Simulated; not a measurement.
# VRh3, BLYP: a self-consistent calculation at fixed positions

Program: an electronic-structure code (development build), plane waves with its own PAW datasets. The cell matches entry 1537864 of the Crystallography Open Database, at 1.010 times its volume per atom.

## Input

Lengths are in Å, energies in eV and positions fractional. Keys for the starting density, mixing and convergence are left out.

```yaml
crystal:
  lattice:
    - [3.80801436, 0.0, 0.0]
    - [0.0, 3.80801436, 0.0]
    - [0.0, 0.0, 3.80801436]
  atoms:
    - { symbol: V, position: [0.0, 0.0, 0.0] }
    - { symbol: Rh, position: [0.0, 0.5, 0.5] }
    - { symbol: Rh, position: [0.5, 0.0, 0.5] }
    - { symbol: Rh, position: [0.5, 0.5, 0.0] }
kpoints:
  mp_grid: { grid: [5, 5, 5], shift: [0.0, 0.0, 0.0] }
magnetization:
  spin_polarized: false
scf:
  occupations: { method: fermi_dirac, width: 0.0651 }
hamiltonian:
  pseudopotentials: { kind: paw }
  xc: blyp
basis:
  ecutwfc: 420
```

## Result

- Free energy: -22171.6620 eV per cell, -5542.9155 eV per atom (its zero depends on the PAW datasets)
- Energy extrapolated to zero smearing: -22171.6329 eV per cell
- Valence electrons: 64
- k-points at the start of the run: 10
- Spin: not polarised

Electrons near each atom are the smooth valence density's integral over a sphere (radii in Å: V 1.40, Rh 1.40). The spheres may overlap, only waves up to 11 Å⁻¹ are summed, and the values aren't ionic charges.

| Atom | Electrons |
|---|---|
| V 1 | 12.32 |
| Rh 2 | 16.49 |
| Rh 3 | 16.49 |
| Rh 4 | 16.49 |

Long-wave Fourier components of the smooth valence density, as its integral over the cell times exp(-iG·r), in electrons:

| h k l | d, Å | Re | Im |
|---|---|---|---|
| 0 0 1 | 3.808 | -2.98 | 0.00 |
| 0 1 0 | 3.808 | -2.98 | 0.00 |
| 1 0 0 | 3.808 | -2.98 | 0.00 |
| 0 1 1 | 2.693 | -2.06 | 0.00 |
| 0 1 -1 | 2.693 | -2.06 | 0.00 |
| 1 0 1 | 2.693 | -2.06 | 0.00 |
| 1 0 -1 | 2.693 | -2.06 | 0.00 |
| 1 1 0 | 2.693 | -2.06 | 0.00 |
| 1 -1 0 | 2.693 | -2.06 | 0.00 |
| 1 1 1 | 2.199 | 29.2 | 0.00 |
| 1 1 -1 | 2.199 | 29.2 | 0.00 |
| 1 -1 1 | 2.199 | 29.2 | 0.00 |
| 1 -1 -1 | 2.199 | 29.2 | 0.00 |
| 0 0 2 | 1.904 | 23.7 | 0.00 |

This state isn't known to be the ground state.
